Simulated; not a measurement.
# C4O4, a composed functional: a self-consistent calculation at fixed positions

Program: an electronic-structure code (development build), plane waves with its own PAW datasets. The cell is strained, with displaced atoms. It was generated, and needn't be a real material.

## Input

Lengths are in Å, energies in eV and positions fractional. Keys for the starting density, mixing and convergence are left out.

```yaml
crystal:
  lattice:
    - [5.60691189, 0.04431467, -0.19511791]
    - [0.04431467, 5.60276059, -0.15102521]
    - [-0.19511791, -0.15102521, 5.58209795]
  atoms:
    - { symbol: C, position: [0.95880559, 0.95523924, 0.9562651] }
    - { symbol: C, position: [0.54322655, 0.03834153, 0.45957577] }
    - { symbol: C, position: [0.46802976, 0.54528742, 0.03902704] }
    - { symbol: C, position: [0.04973636, 0.4578582, 0.53957924] }
    - { symbol: O, position: [0.06634254, 0.06141711, 0.06641628] }
    - { symbol: O, position: [0.43066678, 0.94034092, 0.56486402] }
    - { symbol: O, position: [0.5786263, 0.43093648, 0.93242912] }
    - { symbol: O, position: [0.93200088, 0.57205444, 0.44103507] }
kpoints:
  mp_grid: { grid: [2, 2, 2], shift: [0, 0, 0] }
magnetization:
  spin_polarized: false
scf:
  occupations: { method: fermi_dirac }
hamiltonian:
  pseudopotentials: { kind: paw }
  xc:
    exchange: pbe
    correlation: pbe
    exx: { coeff: 0.39, omega: 0.301 }
basis:
  ecutwfc: 420
```

## Result

The hybrid ran on the mesh above. Its free energy and density were then corrected to a 3×3×3 mesh, by adding the change that a PBE run showed between the two meshes.

- Free energy: -3263.1325 eV per cell, -407.8916 eV per atom (its zero depends on the PAW datasets)
- Valence electrons: 40
- k-points at the start of the run: 8
- Spin: not polarised

Electrons near each atom are the smooth valence density's integral over a sphere (radii in Å: C 1.06, O 0.95). The spheres may overlap, only waves up to 11 Å⁻¹ are summed, and the values aren't ionic charges.

| Atom | Electrons |
|---|---|
| C 1 | 5.49 |
| C 2 | 5.09 |
| C 3 | 5.09 |
| C 4 | 5.16 |
| O 5 | 6.29 |
| O 6 | 6.16 |
| O 7 | 6.15 |
| O 8 | 6.18 |

Long-wave Fourier components of the smooth valence density, as its integral over the cell times exp(-iG·r), in electrons:

| h k l | d, Å | Re | Im |
|---|---|---|---|
| 1 0 0 | 5.596 | 0.12 | 0.41 |
| 0 1 0 | 5.596 | 0.33 | 0.24 |
| 0 0 1 | 5.566 | -0.16 | 0.32 |
| 1 0 -1 | 4.090 | 0.22 | 4.84 |
| 0 1 -1 | 4.056 | -0.16 | -4.11 |
| 1 1 0 | 3.983 | -0.04 | -4.51 |
| 1 -1 0 | 3.932 | -0.01 | -5.29 |
| 0 1 1 | 3.845 | 0.16 | -4.52 |
| 1 0 1 | 3.817 | -0.07 | -3.62 |
| 1 1 -1 | 3.381 | 23.2 | -1.35 |
| 1 -1 -1 | 3.228 | 21.5 | 0.81 |
| 1 -1 1 | 3.195 | 22.0 | -1.26 |
| 1 1 1 | 3.114 | 21.9 | 0.18 |
| 2 0 0 | 2.798 | 17.2 | -0.64 |

This state isn't known to be the ground state.
